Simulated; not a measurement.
# Cs2CoBr4, r2SCAN: a self-consistent calculation at fixed positions

Program: an electronic-structure code (development build), plane waves with its own PAW datasets. The cell is a known structure type with other elements put in, at an estimated volume. It was generated, and needn't be a real material.

## Input

Lengths are in Å, energies in eV and positions fractional. Keys for the starting density, mixing and convergence are left out.

```yaml
crystal:
  lattice:
    - [0.0, 5.238043, 0.0]
    - [5.238043, 0.0, 0.0]
    - [2.619021, 2.619021, -8.404769]
  atoms:
    - { symbol: Cs, position: [0.357, 0.357, 0.286] }
    - { symbol: Cs, position: [0.643, 0.643, 0.714] }
    - { symbol: Co, position: [0.0, 0.0, 0.0], spin: 3.0 }
    - { symbol: Br, position: [0.149, 0.149, 0.702] }
    - { symbol: Br, position: [0.851, 0.851, 0.298] }
    - { symbol: Br, position: [0.5, 0.0, 0.0] }
    - { symbol: Br, position: [0.0, 0.5, 0.0] }
kpoints:
  mp_grid: { grid: [4, 4, 2], shift: [0.5, 0.5, 0.0] }
magnetization:
  spin_polarized: true
  magnetic_field: -2.25
scf:
  occupations: { method: fermi_dirac }
hamiltonian:
  pseudopotentials: { kind: paw }
  xc: r2scan
basis:
  ecutwfc: 500
```

## Result

- Free energy: -27684.7819 eV per cell, -3954.9688 eV per atom (its zero depends on the PAW datasets)
- Energy extrapolated to zero smearing: -27684.7816 eV per cell
- Valence electrons: 63
- k-points at the start of the run: 12
- Spin: collinear
- Total spin moment of the cell: about -3.0 μB

Electrons near each atom are the smooth valence density's integral over a sphere (radii in Å: Cs 1.40, Co 1.39, Br 1.40). The spheres may overlap, only waves up to 11 Å⁻¹ are summed, and the values aren't ionic charges. The spin moments are the program's own, from other spheres that don't overlap.

| Atom | Electrons | Spin moment, μB |
|---|---|---|
| Cs 1 | 6.68 | 0.00 |
| Cs 2 | 6.68 | 0.00 |
| Co 3 | 16.03 | -2.60 |
| Br 4 | 6.15 | -0.05 |
| Br 5 | 6.15 | -0.05 |
| Br 6 | 6.19 | -0.07 |
| Br 7 | 6.19 | -0.07 |

Long-wave Fourier components of the smooth valence density, as its integral over the cell times exp(-iG·r), in electrons:

| h k l | d, Å | Re | Im |
|---|---|---|---|
| 0 0 1 | 8.405 | 21.6 | 0.00 |
| 0 1 0 | 5.001 | 13.7 | 0.00 |
| 0 1 1 | 5.001 | 13.7 | 0.00 |
| 1 0 0 | 5.001 | 13.7 | 0.00 |
| 1 0 1 | 5.001 | 13.7 | 0.00 |
| 0 0 2 | 4.202 | 6.68 | 0.00 |
| 0 1 2 | 3.826 | 13.8 | 0.00 |
| 0 1 -1 | 3.826 | 13.8 | 0.00 |
| 1 0 2 | 3.826 | 13.8 | 0.00 |
| 1 0 -1 | 3.826 | 13.8 | 0.00 |
| 1 1 1 | 3.704 | 22.1 | 0.00 |
| 1 -1 0 | 3.704 | 22.0 | 0.00 |
| 1 1 2 | 3.389 | 2.20 | 0.00 |
| 1 1 0 | 3.389 | 2.19 | 0.00 |

This state isn't known to be the ground state.
